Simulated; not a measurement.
# Hf2Pd2Te2, r2SCAN with spin-orbit coupling: a self-consistent calculation at fixed positions

Program: an electronic-structure code (development build), plane waves with its own PAW datasets. The cell is a known structure type with other elements put in, then strained and with its atoms displaced. It was generated, and needn't be a real material.

## Input

Lengths are in Å, energies in eV and positions fractional. Keys for the starting density, mixing and convergence are left out.

```yaml
crystal:
  lattice:
    - [3.454295, -0.003904, -0.012774]
    - [-0.003904, 3.651703, -0.085615]
    - [-0.033868, -0.226985, 9.69054]
  atoms:
    - { symbol: Hf, position: [0.003601, 0.484336, 0.204813] }
    - { symbol: Hf, position: [0.456206, 0.953074, 0.81386] }
    - { symbol: Pd, position: [0.994447, 0.943962, 0.010473] }
    - { symbol: Pd, position: [0.511748, 0.455727, 0.990841] }
    - { symbol: Te, position: [0.974196, 0.487426, 0.629824] }
    - { symbol: Te, position: [0.471587, 0.08449, 0.35241] }
kpoints:
  mp_grid: { grid: [5, 5, 2], shift: [0.0, 0.0, 0.5] }
magnetization:
  noncollinear: true
  spin_orbit: true
scf:
  occupations: { method: fermi_dirac }
hamiltonian:
  pseudopotentials: { kind: paw_fr }
  xc: r2scan
basis:
  ecutwfc: 500
```

## Result

- Free energy: -59340.6263 eV per cell, -9890.1044 eV per atom (its zero depends on the PAW datasets)
- Energy extrapolated to zero smearing: -59340.5659 eV per cell
- Valence electrons: 120
- k-points at the start of the run: 25
- Spin: spinor wavefunctions, with every site's spin moment under 0.01 μB

Electrons near each atom are the smooth valence density's integral over a sphere (radii in Å: Hf 1.40, Pd 1.40, Te 1.40). The spheres may overlap, only waves up to 11 Å⁻¹ are summed, and the values aren't ionic charges.

| Atom | Electrons |
|---|---|
| Hf 1 | 24.21 |
| Hf 2 | 24.20 |
| Pd 3 | 17.98 |
| Pd 4 | 17.98 |
| Te 5 | 14.20 |
| Te 6 | 14.37 |

Long-wave Fourier components of the smooth valence density, as its integral over the cell times exp(-iG·r), in electrons:

| h k l | d, Å | Re | Im |
|---|---|---|---|
| 0 0 1 | 9.682 | 31.6 | -2.20 |
| 0 0 2 | 4.841 | -7.85 | 3.20 |
| 0 1 0 | 3.649 | -2.53 | -1.77 |
| 0 1 -1 | 3.468 | 13.4 | -11.9 |
| 1 0 0 | 3.454 | 0.78 | -4.37 |
| 0 1 1 | 3.363 | -6.79 | 24.2 |
| 1 0 -1 | 3.261 | -4.09 | 19.2 |
| 1 0 1 | 3.246 | -1.09 | -20.7 |
| 0 0 3 | 3.228 | 10.6 | 8.12 |
| 0 1 -2 | 2.982 | 0.90 | -35.4 |
| 0 1 2 | 2.850 | 1.21 | 34.5 |
| 1 0 -2 | 2.822 | -6.98 | 45.5 |
| 1 0 2 | 2.802 | 4.92 | -35.2 |
| 1 -1 0 | 2.511 | -25.6 | -10.1 |

This state isn't known to be the ground state.
